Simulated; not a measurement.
# O8Ag4Cu4, PBE +U: a self-consistent calculation at fixed positions

Program: an electronic-structure code (development build), plane waves with its own PAW datasets. The cell is a known structure type with other elements put in, at an estimated volume. It was generated, and needn't be a real material.

## Input

Lengths are in Å, energies in eV and positions fractional. Keys for the starting density, mixing and convergence are left out.

```yaml
crystal:
  lattice:
    - [4.73182409, 0.0, 0.0]
    - [0.0, 2.8291751, 0.0]
    - [0.0, 0.0, 12.51899798]
  atoms:
    - { symbol: O, position: [0.25, 0.75, 0.4375] }
    - { symbol: O, position: [0.25, 0.75, 0.9375] }
    - { symbol: O, position: [0.75, 0.25, 0.0625] }
    - { symbol: O, position: [0.75, 0.25, 0.5625] }
    - { symbol: Ag, position: [0.25, 0.25, 0.0625] }
    - { symbol: Ag, position: [0.25, 0.25, 0.5625] }
    - { symbol: Ag, position: [0.75, 0.75, 0.4375] }
    - { symbol: Ag, position: [0.75, 0.75, 0.9375] }
    - { symbol: Cu, position: [0.25, 0.25, 0.3125], spin: 1.0 }
    - { symbol: Cu, position: [0.25, 0.25, 0.8125], spin: 1.0 }
    - { symbol: Cu, position: [0.75, 0.75, 0.1875], spin: 1.0 }
    - { symbol: Cu, position: [0.75, 0.75, 0.6875], spin: 1.0 }
    - { symbol: O, position: [0.25, 0.75, 0.1875] }
    - { symbol: O, position: [0.25, 0.75, 0.6875] }
    - { symbol: O, position: [0.75, 0.25, 0.3125] }
    - { symbol: O, position: [0.75, 0.25, 0.8125] }
kpoints:
  mp_grid: { grid: [4, 6, 2], shift: [0.5, 0.5, 0.0] }
magnetization:
  spin_polarized: true
scf:
  occupations: { method: fermi_dirac }
hamiltonian:
  pseudopotentials: { kind: paw }
  xc: pbe
  hubbard:
    projectors: all-electron-ortho-atomic
    sites:
      - { species: Cu, l: d, u_eff: 5.99 }
      - { species: O, l: p, u_eff: 5.7 }
basis:
  ecutwfc: 420
```

## Result

- Free energy: -61360.8929 eV per cell, -3835.0558 eV per atom (its zero depends on the PAW datasets)
- Energy extrapolated to zero smearing: -61360.7578 eV per cell
- Valence electrons: 200
- k-points at the start of the run: 24 (the crystal's symmetry wasn't imposed)
- Spin: collinear
- Total spin moment of the cell: about -0.1 μB

Electrons near each atom are the smooth valence density's integral over a sphere (radii in Å: O 0.95, Ag 1.40, Cu 1.40). The spheres may overlap, only waves up to 11 Å⁻¹ are summed, and the values aren't ionic charges. The spin moments are the program's own, from other spheres that don't overlap.

| Atom | Electrons | Spin moment, μB |
|---|---|---|
| O 1 | 5.72 | -0.12 |
| O 2 | 5.72 | -0.12 |
| O 3 | 5.72 | -0.12 |
| O 4 | 5.72 | -0.12 |
| Ag 5 | 18.30 | -0.38 |
| Ag 6 | 18.30 | -0.38 |
| Ag 7 | 18.30 | -0.38 |
| Ag 8 | 18.30 | -0.38 |
| Cu 9 | 18.41 | 0.58 |
| Cu 10 | 18.41 | 0.58 |
| Cu 11 | 18.41 | 0.58 |
| Cu 12 | 18.41 | 0.58 |
| O 13 | 5.70 | -0.09 |
| O 14 | 5.70 | -0.09 |
| O 15 | 5.70 | -0.09 |
| O 16 | 5.70 | -0.09 |

Long-wave Fourier components of the smooth valence density, as its integral over the cell times exp(-iG·r), in electrons:

| h k l | d, Å | Re | Im |
|---|---|---|---|
| 0 0 2 | 6.260 | -1.70 | 0.00 |
| 1 0 2 | 3.775 | 3.85 | 0.00 |
| 1 0 -2 | 3.775 | -3.85 | 0.00 |
| 1 0 4 | 2.610 | -66.5 | 0.00 |
| 1 0 -4 | 2.610 | 66.5 | 0.00 |
| 0 1 2 | 2.578 | 6.52 | 0.00 |
| 0 1 -2 | 2.578 | -6.52 | 0.00 |
| 1 1 0 | 2.428 | -63.6 | 0.00 |
| 1 -1 0 | 2.428 | 63.6 | 0.00 |
| 2 0 0 | 2.366 | -121 | 0.00 |
| 1 1 2 | 2.264 | 7.52 | 0.00 |
| 1 1 -2 | 2.264 | 7.52 | 0.00 |
| 1 -1 2 | 2.264 | -7.52 | 0.00 |
| 1 -1 -2 | 2.264 | -7.52 | 0.00 |

This state isn't known to be the ground state.
